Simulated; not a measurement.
# Bi2Cu2O6, a composed functional: a self-consistent calculation at fixed positions

Program: an electronic-structure code (development build), plane waves with its own PAW datasets. The cell is a known structure type with other elements put in, at an estimated volume, with no exact symmetry. It was generated, and needn't be a real material.

## Input

Lengths are in Å, energies in eV and positions fractional. Keys for the starting density, mixing and convergence are left out.

```yaml
crystal:
  lattice:
    - [5.59067613, 0.0, 0.0]
    - [-4.976e-05, 3.30768042, -4.57167504]
    - [-2.79523755, 1.59474993, 4.57167504]
  atoms:
    - { symbol: Bi, position: [0.0863, 0.54186, 0.73753] }
    - { symbol: Bi, position: [0.5868, 0.0422, 0.7379] }
    - { symbol: Cu, position: [0.3075, 0.2047, 0.1768] }
    - { symbol: Cu, position: [0.8055, 0.7033, 0.179] }
    - { symbol: O, position: [0.016, 0.408, 0.206] }
    - { symbol: O, position: [0.464, 0.393, 0.041] }
    - { symbol: O, position: [0.529, 0.903, 0.064] }
    - { symbol: O, position: [0.633, 0.4, 0.663] }
    - { symbol: O, position: [0.984, 0.888, 0.652] }
    - { symbol: O, position: [0.116, 0.885, 0.204] }
kpoints:
  mp_grid: { grid: [4, 4, 5], shift: [0.0, 0.5, 0.5] }
magnetization:
  spin_polarized: false
scf:
  occupations: { method: gaussian, width: 0.0344 }
  lower_state_search: "off"
hamiltonian:
  pseudopotentials: { kind: paw }
  xc: { exchange: { b88: 0.54, rpw86: 0.46 }, correlation: vwn5 }
basis:
  ecutwfc: 420
```

## Result

- Free energy: -41932.9782 eV per cell, -4193.2978 eV per atom (its zero depends on the PAW datasets)
- Energy extrapolated to zero smearing: -41932.9771 eV per cell
- Valence electrons: 104
- k-points at the start of the run: 40
- Spin: not polarised

Electrons near each atom are the smooth valence density's integral over a sphere (radii in Å: Bi 1.40, Cu 1.40, O 0.95). The spheres may overlap, only waves up to 11 Å⁻¹ are summed, and the values aren't ionic charges.

| Atom | Electrons |
|---|---|
| Bi 1 | 12.67 |
| Bi 2 | 12.65 |
| Cu 3 | 18.75 |
| Cu 4 | 19.09 |
| O 5 | 5.65 |
| O 6 | 5.66 |
| O 7 | 5.64 |
| O 8 | 5.65 |
| O 9 | 5.66 |
| O 10 | 5.65 |

Long-wave Fourier components of the smooth valence density, as its integral over the cell times exp(-iG·r), in electrons:

| h k l | d, Å | Re | Im |
|---|---|---|---|
| 0 1 0 | 4.629 | -0.66 | 0.59 |
| 1 0 0 | 4.572 | 0.40 | 0.25 |
| 1 0 -1 | 4.572 | -1.11 | 0.15 |
| 0 1 -1 | 4.572 | -1.02 | -0.38 |
| 0 0 1 | 3.972 | 19.3 | -13.5 |
| 1 -1 0 | 3.971 | 8.87 | -22.1 |
| 1 1 -1 | 3.971 | -1.93 | -23.1 |
| 1 1 0 | 2.821 | -31.7 | 14.2 |
| 1 -1 -1 | 2.821 | 23.2 | 24.5 |
| 0 2 -1 | 2.821 | -6.53 | -33.1 |
| 1 -1 1 | 2.795 | -5.44 | -31.3 |
| 1 1 -2 | 2.795 | 18.9 | -26.8 |
| 2 0 -1 | 2.795 | -30.4 | -12.1 |
| 0 1 1 | 2.409 | 0.44 | -0.87 |

This state isn't known to be the ground state.
